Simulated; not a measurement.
# Sr2Ag3S2O2, PBE: a self-consistent calculation at fixed positions

Program: an electronic-structure code (development build), plane waves with its own PAW datasets. The cell is a known structure type with other elements put in, then strained and with its atoms displaced. It was generated, and needn't be a real material.

## Input

Lengths are in Å, energies in eV and positions fractional. Keys for the starting density, mixing and convergence are left out.

```yaml
crystal:
  lattice:
    - [-0.014777, 4.031161, 0.008889]
    - [4.033229, -0.014777, -0.078304]
    - [2.191178, 1.987536, -9.487405]
  atoms:
    - { symbol: Sr, position: [0.591668, 0.570757, 0.814118] }
    - { symbol: Sr, position: [0.41491, 0.418661, 0.196065] }
    - { symbol: Ag, position: [0.97398, 0.03822, 0.996723] }
    - { symbol: S, position: [0.177727, 0.201891, 0.654439] }
    - { symbol: S, position: [0.869438, 0.864611, 0.339395] }
    - { symbol: Ag, position: [0.262114, 0.770524, 0.495678] }
    - { symbol: Ag, position: [0.74138, 0.25801, 0.483241] }
    - { symbol: O, position: [0.997634, 0.527837, 0.999142] }
    - { symbol: O, position: [0.53329, 0.977044, 0.007843] }
kpoints:
  mp_grid: { grid: [5, 5, 2], shift: [0.5, 0.5, 0.0] }
magnetization:
  spin_polarized: false
scf:
  occupations: { method: gaussian, width: 0.017 }
  lower_state_search: "off"
hamiltonian:
  pseudopotentials: { kind: paw }
  xc: pbe
basis:
  ecutwfc: 420
```

## Result

- Free energy: -32802.2175 eV per cell, -3644.6908 eV per atom (its zero depends on the PAW datasets)
- Energy extrapolated to zero smearing: -32802.2173 eV per cell
- Valence electrons: 101
- k-points at the start of the run: 26
- Spin: not polarised

Electrons near each atom are the smooth valence density's integral over a sphere (radii in Å: Sr 1.40, Ag 1.40, S 1.32, O 0.95). The spheres may overlap, only waves up to 11 Å⁻¹ are summed, and the values aren't ionic charges.

| Atom | Electrons |
|---|---|
| Sr 1 | 8.04 |
| Sr 2 | 8.06 |
| Ag 3 | 18.89 |
| S 4 | 5.44 |
| S 5 | 5.55 |
| Ag 6 | 18.33 |
| Ag 7 | 18.32 |
| O 8 | 5.67 |
| O 9 | 5.77 |

Long-wave Fourier components of the smooth valence density, as its integral over the cell times exp(-iG·r), in electrons:

| h k l | d, Å | Re | Im |
|---|---|---|---|
| 0 0 1 | 9.447 | -5.83 | -2.61 |
| 0 0 2 | 4.724 | 44.4 | 4.87 |
| 0 1 1 | 3.974 | 6.42 | -2.47 |
| 1 0 0 | 3.946 | 6.66 | 3.08 |
| 1 0 1 | 3.939 | 10.9 | 4.44 |
| 0 1 0 | 3.912 | 8.34 | -3.11 |
| 0 1 2 | 3.456 | 14.0 | -0.53 |
| 1 0 -1 | 3.402 | 9.85 | 3.77 |
| 1 0 2 | 3.389 | 6.22 | 4.33 |
| 0 1 -1 | 3.337 | 7.96 | -0.17 |
| 0 0 3 | 3.149 | -6.33 | -3.77 |
| 1 -1 0 | 2.861 | -8.00 | 3.37 |
| 1 1 1 | 2.840 | -7.53 | -0.50 |
| 0 1 3 | 2.812 | 19.4 | -2.81 |

This state isn't known to be the ground state.
